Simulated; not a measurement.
# Lu4N4, a composed functional: a self-consistent calculation at fixed positions

Program: an electronic-structure code (development build), plane waves with its own PAW datasets. The cell is a slab in vacuum. It was generated, and needn't be a real material.

## Input

Lengths are in Å, energies in eV and positions fractional. Keys for the starting density, mixing and convergence are left out.

```yaml
crystal:
  lattice:
    - [3.280859, 0.0, 0.0]
    - [1.624484, -2.809049, 0.0]
    - [0.0, 0.0, 26.41536232]
  atoms:
    - { symbol: Lu, position: [0.258227, 0.291946, 0.37617551] }
    - { symbol: Lu, position: [0.553241, 0.579813, 0.47636985] }
    - { symbol: Lu, position: [0.860875, 0.967799, 0.57430668] }
    - { symbol: Lu, position: [0.31525, 0.217019, 0.67821755] }
    - { symbol: "N", position: [0.523561, 0.614891, 0.32178245] }
    - { symbol: "N", position: [0.909618, 0.89813, 0.42879504] }
    - { symbol: "N", position: [0.223233, 0.239331, 0.52567326] }
    - { symbol: "N", position: [0.55502, 0.594061, 0.62539466] }
kpoints:
  mp_grid: { grid: [6, 6, 1], shift: [0.5, 0.0, 0.0] }
magnetization:
  spin_polarized: false
scf:
  occupations: { method: fermi_dirac, width: 0.0247 }
  lower_state_search: "off"
hamiltonian:
  pseudopotentials: { kind: paw }
  xc: { exchange: { rpbe: 0.76, b88: 0.24 }, correlation: pbesol }
efield:
  axis: 3
  dipole_correction: true
  amplitude: -0.042
basis:
  ecutwfc: 420
```

## Result

- Free energy: -60608.6686 eV per cell, -7576.0836 eV per atom (its zero depends on the PAW datasets)
- Energy extrapolated to zero smearing: -60608.6616 eV per cell
- Valence electrons: 120
- k-points at the start of the run: 18
- Spin: not polarised

Electrons near each atom are the smooth valence density's integral over a sphere (radii in Å: Lu 1.40, N 1.02). The spheres may overlap, only waves up to 11 Å⁻¹ are summed, and the values aren't ionic charges.

| Atom | Electrons |
|---|---|
| Lu 1 | 23.25 |
| Lu 2 | 23.44 |
| Lu 3 | 23.41 |
| Lu 4 | 23.08 |
| N 5 | 4.46 |
| N 6 | 5.01 |
| N 7 | 5.04 |
| N 8 | 4.98 |

Long-wave Fourier components of the smooth valence density, as its integral over the cell times exp(-iG·r), in electrons:

| h k l | d, Å | Re | Im |
|---|---|---|---|
| 0 0 1 | 26.415 | -90.3 | 10.1 |
| 0 0 2 | 13.208 | 27.7 | -6.04 |
| 0 0 3 | 8.805 | 16.7 | -6.99 |
| 0 0 4 | 6.604 | -18.7 | 11.0 |
| 0 0 5 | 5.283 | -2.46 | 1.21 |
| 0 0 6 | 4.403 | 13.6 | -15.5 |
| 0 0 7 | 3.774 | -4.52 | 11.6 |
| 0 0 8 | 3.302 | -8.13 | 14.0 |
| 0 0 9 | 2.935 | 7.07 | -42.5 |
| 1 0 0 | 2.840 | -15.4 | -13.5 |
| 1 1 0 | 2.826 | -11.0 | 8.05 |
| 1 0 1 | 2.824 | 7.96 | 3.58 |
| 1 0 -1 | 2.824 | 12.0 | 0.99 |
| 1 1 1 | 2.810 | -6.47 | -8.13 |

This state isn't known to be the ground state.
